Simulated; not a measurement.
# Sr2SbMnO6, PBE +U: a self-consistent calculation at fixed positions

Program: an electronic-structure code (development build), plane waves with its own PAW datasets. The cell is strained, with displaced atoms. It was generated, and needn't be a real material.

## Input

Lengths are in Å, energies in eV and positions fractional. Keys for the starting density, mixing and convergence are left out.

```yaml
crystal:
  lattice:
    - [-0.084994, 5.638761, 0.047985]
    - [5.448276, -0.084994, 0.002222]
    - [2.680025, 2.74198, -4.077446]
  atoms:
    - { symbol: Sr, position: [0.265737, 0.757606, 0.457401] }
    - { symbol: Sr, position: [0.77189, 0.250998, 0.476781] }
    - { symbol: Sb, position: [0.995524, 0.002162, 0.994571] }
    - { symbol: Mn, position: [0.479115, 0.46581, 0.032836] }
    - { symbol: O, position: [0.766794, 0.768584, 0.464677] }
    - { symbol: O, position: [0.221169, 0.245591, 0.551453] }
    - { symbol: O, position: [0.237942, 0.279229, 0.944663] }
    - { symbol: O, position: [0.276714, 0.776821, 0.965826] }
    - { symbol: O, position: [0.806634, 0.789388, 0.943997] }
    - { symbol: O, position: [0.788818, 0.269962, 0.943407] }
kpoints:
  mp_grid: { grid: [4, 4, 5], shift: [0.0, 0.5, 0.5] }
magnetization:
  spin_polarized: true
scf:
  occupations: { method: fermi_dirac, width: 0.0178 }
hamiltonian:
  pseudopotentials: { kind: paw }
  xc: pbe
  hubbard:
    projectors: all-electron-ortho-atomic
    sites:
      - { species: Mn, l: d, u_eff: 5.48 }
      - { species: O, l: p, u_eff: 6.6 }
    double_counting: amf
basis:
  ecutwfc: 420
```

## Result

- Free energy: -20883.1559 eV per cell, -2088.3156 eV per atom (its zero depends on the PAW datasets)
- Energy extrapolated to zero smearing: -20883.1559 eV per cell
- Valence electrons: 86
- k-points at the start of the run: 40
- Spin: collinear, with every site's spin moment under 0.01 μB

Electrons near each atom are the smooth valence density's integral over a sphere (radii in Å: Sr 1.40, Sb 1.40, Mn 1.40, O 0.95). The spheres may overlap, only waves up to 11 Å⁻¹ are summed, and the values aren't ionic charges.

| Atom | Electrons |
|---|---|
| Sr 1 | 8.04 |
| Sr 2 | 8.02 |
| Sb 3 | 15.22 |
| Mn 4 | 14.29 |
| O 5 | 5.73 |
| O 6 | 5.84 |
| O 7 | 5.82 |
| O 8 | 5.70 |
| O 9 | 5.86 |
| O 10 | 5.78 |

Long-wave Fourier components of the smooth valence density, as the integral over the cell of the density times exp(-iG·r), in electrons:

| h k l | d, Å | Re | Im |
|---|---|---|---|
| 1 0 0 | 4.683 | 3.70 | -1.67 |
| 1 0 1 | 4.609 | 1.24 | 1.95 |
| 0 1 0 | 4.540 | 0.90 | -2.87 |
| 0 1 1 | 4.535 | 2.98 | 0.20 |
| 0 0 1 | 4.102 | 19.8 | 2.44 |
| 1 -1 0 | 3.978 | 20.1 | 2.84 |
| 1 1 1 | 3.858 | 20.4 | 0.15 |
| 1 -1 -1 | 2.872 | 18.5 | -1.77 |
| 1 -1 1 | 2.840 | 17.0 | 0.06 |
| 1 1 0 | 2.828 | 17.8 | 2.29 |
| 2 0 1 | 2.818 | 18.7 | 1.84 |
| 1 1 2 | 2.793 | 18.3 | 2.12 |
| 0 2 1 | 2.723 | 17.0 | 3.05 |
| 1 0 -1 | 2.477 | -1.70 | -4.55 |

This state isn't known to be the ground state.
